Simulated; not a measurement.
# Sc6Pt2C8, PBE: a self-consistent calculation at fixed positions

Program: an electronic-structure code (development build), plane waves with its own PAW datasets. The cell is a known structure type with other elements put in, at an estimated volume. It was generated, and needn't be a real material.

## Input

Lengths are in Å, energies in eV and positions fractional. Keys for the starting density, mixing and convergence are left out.

```yaml
crystal:
  lattice:
    - [0.0, 4.526525, 0.0]
    - [6.455869, -2.263263, 0.0]
    - [1.745239, 0.0, -6.48258]
  atoms:
    - { symbol: Sc, position: [0.5, 0.0, 0.0] }
    - { symbol: Sc, position: [0.5, 0.0, 0.5] }
    - { symbol: Sc, position: [0.18996, 0.37992, 0.9041] }
    - { symbol: Sc, position: [0.81004, 0.62008, 0.0959] }
    - { symbol: Sc, position: [0.19208, 0.38416, 0.4024] }
    - { symbol: Sc, position: [0.80792, 0.61584, 0.5976] }
    - { symbol: Pt, position: [0.99968, 0.99936, 0.7379] }
    - { symbol: Pt, position: [0.00032, 0.00064, 0.2621] }
    - { symbol: C, position: [0.7906, 0.2568, 0.685] }
    - { symbol: C, position: [0.5338, 0.7432, 0.315] }
    - { symbol: C, position: [0.2094, 0.7432, 0.315] }
    - { symbol: C, position: [0.4662, 0.2568, 0.685] }
    - { symbol: C, position: [0.5326, 0.7414, 0.814] }
    - { symbol: C, position: [0.7912, 0.2586, 0.186] }
    - { symbol: C, position: [0.4674, 0.2586, 0.186] }
    - { symbol: C, position: [0.2088, 0.7414, 0.814] }
kpoints:
  mp_grid: { grid: [4, 3, 3], shift: [0.5, 0.0, 0.0] }
magnetization:
  spin_polarized: false
scf:
  occupations: { method: fermi_dirac, width: 0.0242 }
  lower_state_search: "off"
hamiltonian:
  pseudopotentials: { kind: paw }
  xc: pbe
basis:
  ecutwfc: 420
```

## Result

- Free energy: -39875.5756 eV per cell, -2492.2235 eV per atom (its zero depends on the PAW datasets)
- Energy extrapolated to zero smearing: -39875.5702 eV per cell
- Valence electrons: 134
- k-points at the start of the run: 18
- Spin: not polarised

Electrons near each atom are the smooth valence density's integral over a sphere (radii in Å: Sc 1.40, Pt 1.40, C 1.06). The spheres may overlap, only waves up to 11 Å⁻¹ are summed, and the values aren't ionic charges.

| Atom | Electrons |
|---|---|
| Sc 1 | 9.89 |
| Sc 2 | 9.98 |
| Sc 3 | 9.81 |
| Sc 4 | 9.81 |
| Sc 5 | 9.84 |
| Sc 6 | 9.84 |
| Pt 7 | 17.30 |
| Pt 8 | 17.30 |
| C 9 | 4.07 |
| C 10 | 4.07 |
| C 11 | 4.07 |
| C 12 | 4.07 |
| C 13 | 4.07 |
| C 14 | 4.07 |
| C 15 | 4.07 |
| C 16 | 4.07 |

Long-wave Fourier components of the smooth valence density, as its integral over the cell times exp(-iG·r), in electrons:

| h k l | d, Å | Re | Im |
|---|---|---|---|
| 0 0 1 | 6.483 | -2.40 | 0.00 |
| 0 1 0 | 6.234 | 21.4 | 0.00 |
| 0 1 1 | 5.223 | -2.21 | 0.00 |
| 1 0 0 | 4.255 | 14.4 | 0.00 |
| 1 -1 0 | 4.255 | 14.4 | 0.00 |
| 0 1 -1 | 4.003 | -1.89 | 0.00 |
| 1 -1 -1 | 3.711 | -1.91 | 0.00 |
| 1 0 1 | 3.711 | -1.91 | 0.00 |
| 1 0 -1 | 3.421 | -1.47 | 0.00 |
| 1 -1 1 | 3.421 | -1.47 | 0.00 |
| 0 0 2 | 3.241 | -13.7 | 0.00 |
| 0 1 2 | 3.241 | -12.9 | 0.00 |
| 0 2 1 | 3.147 | -2.14 | 0.00 |
| 0 2 0 | 3.117 | 18.3 | 0.00 |

This state isn't known to be the ground state.
